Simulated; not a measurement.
# Ni2Dy, PBE: a self-consistent calculation at fixed positions

Program: an electronic-structure code (development build), plane waves with its own PAW datasets. The cell is a known structure type with other elements put in, then strained and with its atoms displaced. It was generated, and needn't be a real material.

## Input

Lengths are in Å, energies in eV and positions fractional. Keys for the starting density, mixing and convergence are left out.

```yaml
crystal:
  lattice:
    - [0.013689, 3.961742, -0.061358]
    - [3.969123, 0.013689, 0.014422]
    - [1.974615, 2.05915, -4.665521]
  atoms:
    - { symbol: Ni, position: [0.743868, 0.249519, 0.503435] }
    - { symbol: Ni, position: [0.240013, 0.76084, 0.499945] }
    - { symbol: Dy, position: [0.012142, 0.02071, 0.999605] }
kpoints:
  mp_grid: { grid: [5, 5, 4], shift: [0.0, 0.5, 0.0] }
magnetization:
  spin_polarized: false
scf:
  occupations: { method: fermi_dirac }
  lower_state_search: "off"
hamiltonian:
  pseudopotentials: { kind: paw }
  xc: pbe
basis:
  ecutwfc: 420
```

## Result

- Free energy: -22280.2045 eV per cell, -7426.7348 eV per atom (its zero depends on the PAW datasets)
- Energy extrapolated to zero smearing: -22279.7408 eV per cell
- Valence electrons: 56
- k-points at the start of the run: 51
- Spin: not polarised

Electrons near each atom are the smooth valence density's integral over a sphere (radii in Å: Ni 1.38, Dy 1.40). The spheres may overlap, only waves up to 11 Å⁻¹ are summed, and the values aren't ionic charges.

| Atom | Electrons |
|---|---|
| Ni 1 | 17.21 |
| Ni 2 | 17.21 |
| Dy 3 | 17.82 |

Long-wave Fourier components of the smooth valence density, as its integral over the cell times exp(-iG·r), in electrons:

| h k l | d, Å | Re | Im |
|---|---|---|---|
| 0 0 1 | 4.640 | -15.9 | 0.38 |
| 1 0 1 | 3.684 | 13.6 | -1.08 |
| 0 1 0 | 3.659 | 15.2 | -1.89 |
| 0 1 1 | 3.639 | 13.4 | -1.78 |
| 1 0 0 | 3.603 | 14.5 | -1.06 |
| 1 1 1 | 2.813 | -14.3 | -2.67 |
| 1 -1 0 | 2.793 | -13.9 | -1.52 |
| 1 0 2 | 2.475 | 11.7 | -0.74 |
| 0 1 -1 | 2.449 | 9.56 | -1.40 |
| 0 1 2 | 2.431 | 11.0 | -1.35 |
| 1 1 2 | 2.424 | 34.6 | -2.23 |
| 1 -1 1 | 2.422 | 34.7 | 2.34 |
| 1 0 -1 | 2.402 | 10.5 | -0.83 |
| 1 1 0 | 2.388 | 34.2 | -1.74 |

This state isn't known to be the ground state.
